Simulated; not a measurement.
# H4Hf2, r2SCAN with spin-orbit coupling: a self-consistent calculation at fixed positions

Program: an electronic-structure code (development build), plane waves with its own PAW datasets. The cell is strained, with displaced atoms. It was generated, and needn't be a real material.

## Input

Lengths are in Å, energies in eV and positions fractional. Keys for the starting density, mixing and convergence are left out.

```yaml
crystal:
  lattice:
    - [-0.051784, 3.496073, 4.349762]
    - [1.755862, -1.727326, 2.137715]
    - [1.722929, 1.684968, -2.145232]
  atoms:
    - { symbol: H, position: [0.357475, 0.990143, 0.16126] }
    - { symbol: H, position: [0.847304, 0.467796, 0.693029] }
    - { symbol: H, position: [0.158983, 0.627033, 0.440025] }
    - { symbol: H, position: [0.60702, 0.149472, 0.923951] }
    - { symbol: Hf, position: [0.986629, 0.000492, 0.917553] }
    - { symbol: Hf, position: [0.495485, 0.528128, 0.487015] }
kpoints:
  mp_grid: { grid: [4, 6, 6], shift: [0.5, 0.5, 0.0] }
magnetization:
  noncollinear: true
  spin_orbit: true
scf:
  occupations: { method: fermi_dirac }
hamiltonian:
  pseudopotentials: { kind: paw_fr }
  xc: r2scan
basis:
  ecutwfc: 500
```

## Result

- Free energy: -31481.0297 eV per cell, -5246.8383 eV per atom (its zero depends on the PAW datasets)
- Energy extrapolated to zero smearing: -31481.0146 eV per cell
- Valence electrons: 56
- k-points at the start of the run: 72
- Spin: spinor wavefunctions, with every site's spin moment under 0.01 μB

Electrons near each atom are the smooth valence density's integral over a sphere (radii in Å: H 0.66, Hf 1.40). The spheres may overlap, only waves up to 11 Å⁻¹ are summed, and the values aren't ionic charges.

| Atom | Electrons |
|---|---|
| H 1 | 0.76 |
| H 2 | 0.80 |
| H 3 | 0.78 |
| H 4 | 0.77 |
| Hf 5 | 24.18 |
| Hf 6 | 24.27 |

Long-wave Fourier components of the smooth valence density, as its integral over the cell times exp(-iG·r), in electrons:

| h k l | d, Å | Re | Im |
|---|---|---|---|
| 1 0 0 | 5.444 | -0.34 | 1.09 |
| 0 1 0 | 2.937 | 0.20 | 2.84 |
| 0 0 1 | 2.893 | -2.13 | 7.16 |
| 2 0 0 | 2.722 | 31.6 | 3.68 |
| 1 0 -1 | 2.713 | 31.0 | -7.62 |
| 1 1 0 | 2.703 | 31.5 | -0.85 |
| 0 1 -1 | 2.671 | 30.0 | -12.1 |
| 1 1 -1 | 2.638 | -1.38 | -3.22 |
| 1 -1 0 | 2.481 | 27.9 | 3.47 |
| 1 0 1 | 2.421 | 24.7 | 10.7 |
| 1 -1 1 | 2.214 | -1.75 | 3.43 |
| 2 1 -1 | 2.158 | 23.3 | -7.38 |
| 2 0 -1 | 2.134 | -0.49 | -4.09 |
| 2 1 0 | 2.107 | 0.23 | 3.47 |

This state isn't known to be the ground state.
